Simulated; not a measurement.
# O4YClBi2Ni2As2Mg2, r2SCAN: a self-consistent calculation at fixed positions

Program: an electronic-structure code (development build), plane waves with its own PAW datasets. The cell is a stack of two films. It was generated, and needn't be a real material.

## Input

Lengths are in Å, energies in eV and positions fractional. Keys for the starting density, mixing and convergence are left out.

```yaml
crystal:
  lattice:
    - [8.066092, -0.043791, 0.097253]
    - [-0.020999, 3.923877, -0.050306]
    - [0.091832, -0.099061, 7.666536]
  atoms:
    - { symbol: O, position: [0.809699, 0.196011, 0.403011] }
    - { symbol: O, position: [0.848277, 0.703382, 0.132747] }
    - { symbol: O, position: [0.110911, 0.187942, 0.426776] }
    - { symbol: O, position: [0.088418, 0.685572, 0.128443] }
    - { symbol: "Y", position: [0.970521, 0.696908, 0.44466] }
    - { symbol: Cl, position: [0.461943, 0.647386, 0.435646] }
    - { symbol: Bi, position: [0.692406, 0.172178, 0.159893] }
    - { symbol: Bi, position: [0.269109, 0.177781, 0.152197] }
    - { symbol: Ni, position: [0.357951, 0.385467, 0.80771] }
    - { symbol: Ni, position: [0.232608, 0.89577, 0.62062] }
    - { symbol: As, position: [0.759252, 0.373573, 0.890087] }
    - { symbol: As, position: [0.100758, 0.877207, 0.944844] }
    - { symbol: Mg, position: [0.044967, 0.359314, 0.730896] }
    - { symbol: Mg, position: [0.553243, 0.896051, 0.729693] }
kpoints:
  mp_grid: { grid: [3, 5, 3], shift: [0.0, 0.0, 0.5] }
magnetization:
  spin_polarized: false
scf:
  occupations: { method: fermi_dirac }
  lower_state_search: "off"
hamiltonian:
  pseudopotentials: { kind: paw }
  xc: r2scan
basis:
  ecutwfc: 500
```

## Result

- Free energy: -57306.5720 eV per cell, -4093.3266 eV per atom (its zero depends on the PAW datasets)
- Energy extrapolated to zero smearing: -57306.5089 eV per cell
- Valence electrons: 158
- k-points at the start of the run: 23
- Spin: not polarised

Electrons near each atom are the smooth valence density's integral over a sphere (radii in Å: O 0.95, Y 1.40, Cl 1.28, Bi 1.40, Ni 1.38, As 1.40, Mg 1.40). The spheres may overlap, only waves up to 11 Å⁻¹ are summed, and the values aren't ionic charges.

| Atom | Electrons |
|---|---|
| O 1 | 5.68 |
| O 2 | 5.62 |
| O 3 | 5.68 |
| O 4 | 5.89 |
| Y 5 | 8.93 |
| Cl 6 | 6.23 |
| Bi 7 | 13.00 |
| Bi 8 | 12.81 |
| Ni 9 | 17.44 |
| Ni 10 | 17.61 |
| As 11 | 14.31 |
| As 12 | 15.30 |
| Mg 13 | 9.27 |
| Mg 14 | 8.93 |

Long-wave Fourier components of the smooth valence density, as its integral over the cell times exp(-iG·r), in electrons:

| h k l | d, Å | Re | Im |
|---|---|---|---|
| 1 0 0 | 8.064 | 15.0 | -21.5 |
| 0 0 1 | 7.663 | 13.2 | 17.8 |
| 1 0 1 | 5.622 | 19.3 | 0.19 |
| 1 0 -1 | 5.490 | -19.8 | 17.9 |
| 2 0 0 | 4.032 | -22.5 | -8.26 |
| 0 1 0 | 3.923 | 6.25 | -10.2 |
| 0 0 2 | 3.832 | -9.69 | -1.32 |
| 2 0 1 | 3.604 | -14.5 | -0.23 |
| 1 -1 0 | 3.542 | -7.79 | -22.1 |
| 2 0 -1 | 3.534 | -11.4 | -9.01 |
| 0 1 -1 | 3.529 | -5.77 | -4.21 |
| 1 1 0 | 3.513 | 11.7 | -1.22 |
| 1 0 2 | 3.493 | 4.76 | 4.88 |
| 0 1 1 | 3.456 | -8.98 | -19.7 |

This state isn't known to be the ground state.
